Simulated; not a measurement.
# Ag4Sc2S3, PBE: a self-consistent calculation at fixed positions

Program: an electronic-structure code (development build), plane waves with its own PAW datasets. The cell is a crystal's, with a point defect. It was generated, and needn't be a real material.

## Input

Lengths are in Å, energies in eV and positions fractional. Keys for the starting density, mixing and convergence are left out.

```yaml
crystal:
  lattice:
    - [4.023326, -0.007397, 0.045167]
    - [-0.014658, 7.959078, 0.048524]
    - [-1.859293, 0.041673, 6.17164]
  atoms:
    - { symbol: Ag, position: [0.59297, 0.150231, 0.383149] }
    - { symbol: Ag, position: [0.299473, 0.639602, 0.071854] }
    - { symbol: Ag, position: [0.319305, 0.827137, 0.58917] }
    - { symbol: Ag, position: [0.583366, 0.319529, 0.920258] }
    - { symbol: Sc, position: [0.053322, 0.020823, 0.053491] }
    - { symbol: Sc, position: [0.980599, 0.512288, 0.456199] }
    - { symbol: S, position: [0.250729, 0.359029, 0.251902] }
    - { symbol: S, position: [0.827987, 0.850739, 0.257791] }
    - { symbol: S, position: [0.835061, 0.577092, 0.748298] }
kpoints:
  mp_grid: { grid: [5, 3, 3], shift: [0.5, 0.0, 0.5] }
magnetization:
  spin_polarized: false
scf:
  occupations: { method: fermi_dirac }
  lower_state_search: "off"
hamiltonian:
  pseudopotentials: { kind: paw }
  xc: pbe
basis:
  ecutwfc: 420
```

## Result

- Free energy: -37340.9695 eV per cell, -4148.9966 eV per atom (its zero depends on the PAW datasets)
- Energy extrapolated to zero smearing: -37340.8796 eV per cell
- Valence electrons: 116
- k-points at the start of the run: 23
- Spin: not polarised

Electrons near each atom are the smooth valence density's integral over a sphere (radii in Å: Ag 1.40, Sc 1.40, S 1.32). The spheres may overlap, only waves up to 11 Å⁻¹ are summed, and the values aren't ionic charges.

| Atom | Electrons |
|---|---|
| Ag 1 | 18.18 |
| Ag 2 | 18.06 |
| Ag 3 | 17.94 |
| Ag 4 | 17.94 |
| Sc 5 | 9.56 |
| Sc 6 | 9.84 |
| S 7 | 5.64 |
| S 8 | 5.43 |
| S 9 | 5.46 |

Long-wave Fourier components of the smooth valence density, as its integral over the cell times exp(-iG·r), in electrons:

| h k l | d, Å | Re | Im |
|---|---|---|---|
| 0 1 0 | 7.959 | -5.17 | 1.00 |
| 0 0 1 | 6.192 | 2.67 | -12.0 |
| 0 1 1 | 4.916 | -18.4 | -11.3 |
| 0 1 -1 | 4.858 | -6.46 | -0.59 |
| 0 2 0 | 3.979 | -10.1 | -4.09 |
| 1 0 0 | 3.865 | -17.4 | -10.6 |
| 1 0 -1 | 3.785 | -0.17 | -0.56 |
| 1 -1 0 | 3.477 | -30.1 | -11.4 |
| 1 1 0 | 3.477 | 24.4 | 15.9 |
| 1 -1 -1 | 3.428 | 12.5 | 4.99 |
| 1 1 -1 | 3.408 | 8.47 | 2.41 |
| 0 2 1 | 3.366 | -18.2 | -8.76 |
| 0 2 -1 | 3.329 | 17.0 | 1.53 |
| 0 0 2 | 3.096 | 24.1 | 1.42 |

This state isn't known to be the ground state.
